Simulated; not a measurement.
# ScPt, a composed functional: a self-consistent calculation at fixed positions

Program: an electronic-structure code (development build), plane waves with its own PAW datasets. The cell is a known structure type with other elements put in, at an estimated volume. It was generated, and needn't be a real material.

## Input

Lengths are in Å, energies in eV and positions fractional. Keys for the starting density, mixing and convergence are left out.

```yaml
crystal:
  lattice:
    - [3.197632, 0.0, 0.0]
    - [0.0, 3.197632, 0.0]
    - [0.0, 0.0, 3.197632]
  atoms:
    - { symbol: Sc, position: [0.0, 0.0, 0.0] }
    - { symbol: Pt, position: [0.5, 0.5, 0.5] }
kpoints:
  mp_grid: { grid: [6, 6, 6], shift: [0.5, 0.5, 0.5] }
magnetization:
  spin_polarized: false
scf:
  occupations: { method: methfessel_paxton, width: 0.0992 }
  lower_state_search: "off"
hamiltonian:
  pseudopotentials: { kind: paw }
  xc: { exchange: r2scan, correlation: pbe }
basis:
  ecutwfc: 500
```

## Result

- Free energy: -14677.5793 eV per cell, -7338.7897 eV per atom (its zero depends on the PAW datasets)
- Energy extrapolated to zero smearing: -14677.5791 eV per cell
- Valence electrons: 29
- k-points at the start of the run: 10
- Spin: not polarised

Electrons near each atom are the smooth valence density's integral over a sphere (radii in Å: Sc 1.40, Pt 1.40). The spheres may overlap, only waves up to 11 Å⁻¹ are summed, and the values aren't ionic charges.

| Atom | Electrons |
|---|---|
| Sc 1 | 9.78 |
| Pt 2 | 17.22 |

Long-wave Fourier components of the smooth valence density, as its integral over the cell times exp(-iG·r), in electrons:

| h k l | d, Å | Re | Im |
|---|---|---|---|
| 0 0 1 | 3.198 | -4.92 | 0.00 |
| 0 1 0 | 3.198 | -4.92 | 0.00 |
| 1 0 0 | 3.198 | -4.92 | 0.00 |
| 0 1 1 | 2.261 | 12.5 | 0.00 |
| 0 1 -1 | 2.261 | 12.5 | 0.00 |
| 1 0 1 | 2.261 | 12.5 | 0.00 |
| 1 0 -1 | 2.261 | 12.5 | 0.00 |
| 1 1 0 | 2.261 | 12.5 | 0.00 |
| 1 -1 0 | 2.261 | 12.5 | 0.00 |
| 1 1 1 | 1.846 | -1.78 | 0.00 |
| 1 1 -1 | 1.846 | -1.78 | 0.00 |
| 1 -1 1 | 1.846 | -1.78 | 0.00 |
| 1 -1 -1 | 1.846 | -1.78 | 0.00 |
| 0 0 2 | 1.599 | 6.67 | 0.00 |

This state isn't known to be the ground state.
